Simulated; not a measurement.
# Sb4Br4S4, a composed functional: a self-consistent calculation at fixed positions

Program: an electronic-structure code (development build), plane waves with its own PAW datasets. The cell is a slab in vacuum. It was generated, and needn't be a real material.

## Input

Lengths are in Å, energies in eV and positions fractional. Keys for the starting density, mixing and convergence are left out.

```yaml
crystal:
  lattice:
    - [8.423568, 0.0, 0.0]
    - [-0.153424, 9.848685, 0.0]
    - [0.0, 0.0, 19.060802]
  atoms:
    - { symbol: Sb, position: [0.118235, 0.142385, 0.54902749] }
    - { symbol: Sb, position: [0.890417, 0.872874, 0.44594136] }
    - { symbol: Sb, position: [0.623079, 0.380081, 0.54753338] }
    - { symbol: Sb, position: [0.367636, 0.636819, 0.44731935] }
    - { symbol: Br, position: [0.52579, 0.840707, 0.5518086] }
    - { symbol: Br, position: [0.481249, 0.185594, 0.44979054] }
    - { symbol: Br, position: [0.018206, 0.684284, 0.54975975] }
    - { symbol: Br, position: [0.989788, 0.319864, 0.44596947] }
    - { symbol: S, position: [0.841576, 0.054378, 0.55405864] }
    - { symbol: S, position: [0.170108, 0.949603, 0.44730603] }
    - { symbol: S, position: [0.352177, 0.473674, 0.55057411] }
    - { symbol: S, position: [0.66348, 0.550489, 0.44993034] }
kpoints:
  mp_grid: { grid: [2, 2, 1], shift: [0.5, 0.5, 0.0] }
magnetization:
  spin_polarized: false
scf:
  occupations: { method: fermi_dirac }
  lower_state_search: "off"
hamiltonian:
  pseudopotentials: { kind: paw }
  xc: { exchange: { rpw86: 0.11, slater: 0.89 }, correlation: pbe }
efield:
  axis: 3
  dipole_correction: true
basis:
  ecutwfc: 420
```

## Result

- Free energy: -39348.5540 eV per cell, -3279.0462 eV per atom (its zero depends on the PAW datasets)
- Energy extrapolated to zero smearing: -39348.5485 eV per cell
- Valence electrons: 112
- k-points at the start of the run: 2
- Spin: not polarised

Electrons near each atom are the smooth valence density's integral over a sphere (radii in Å: Sb 1.40, Br 1.40, S 1.32). The spheres may overlap, only waves up to 11 Å⁻¹ are summed, and the values aren't ionic charges.

| Atom | Electrons |
|---|---|
| Sb 1 | 12.80 |
| Sb 2 | 12.79 |
| Sb 3 | 12.87 |
| Sb 4 | 12.77 |
| Br 5 | 5.87 |
| Br 6 | 5.90 |
| Br 7 | 5.89 |
| Br 8 | 5.90 |
| S 9 | 5.09 |
| S 10 | 5.10 |
| S 11 | 5.16 |
| S 12 | 5.10 |

Long-wave Fourier components of the smooth valence density, as its integral over the cell times exp(-iG·r), in electrons:

| h k l | d, Å | Re | Im |
|---|---|---|---|
| 0 0 1 | 19.061 | -104 | -0.92 |
| 0 1 0 | 9.849 | -0.33 | 0.40 |
| 0 0 2 | 9.530 | 83.1 | 1.48 |
| 0 1 1 | 8.750 | 7.47 | -0.42 |
| 0 1 -1 | 8.750 | -6.60 | 0.00 |
| 1 0 0 | 8.422 | 1.14 | -1.03 |
| 1 0 1 | 7.704 | -1.81 | 0.40 |
| 1 0 -1 | 7.704 | -0.10 | 1.54 |
| 0 1 2 | 6.849 | -13.8 | 0.15 |
| 0 1 -2 | 6.849 | 12.4 | -0.71 |
| 1 -1 0 | 6.451 | 24.3 | 0.40 |
| 0 0 3 | 6.354 | -54.1 | -1.47 |
| 1 1 0 | 6.352 | 26.3 | -0.62 |
| 1 0 2 | 6.311 | 1.98 | 0.17 |

This state isn't known to be the ground state.
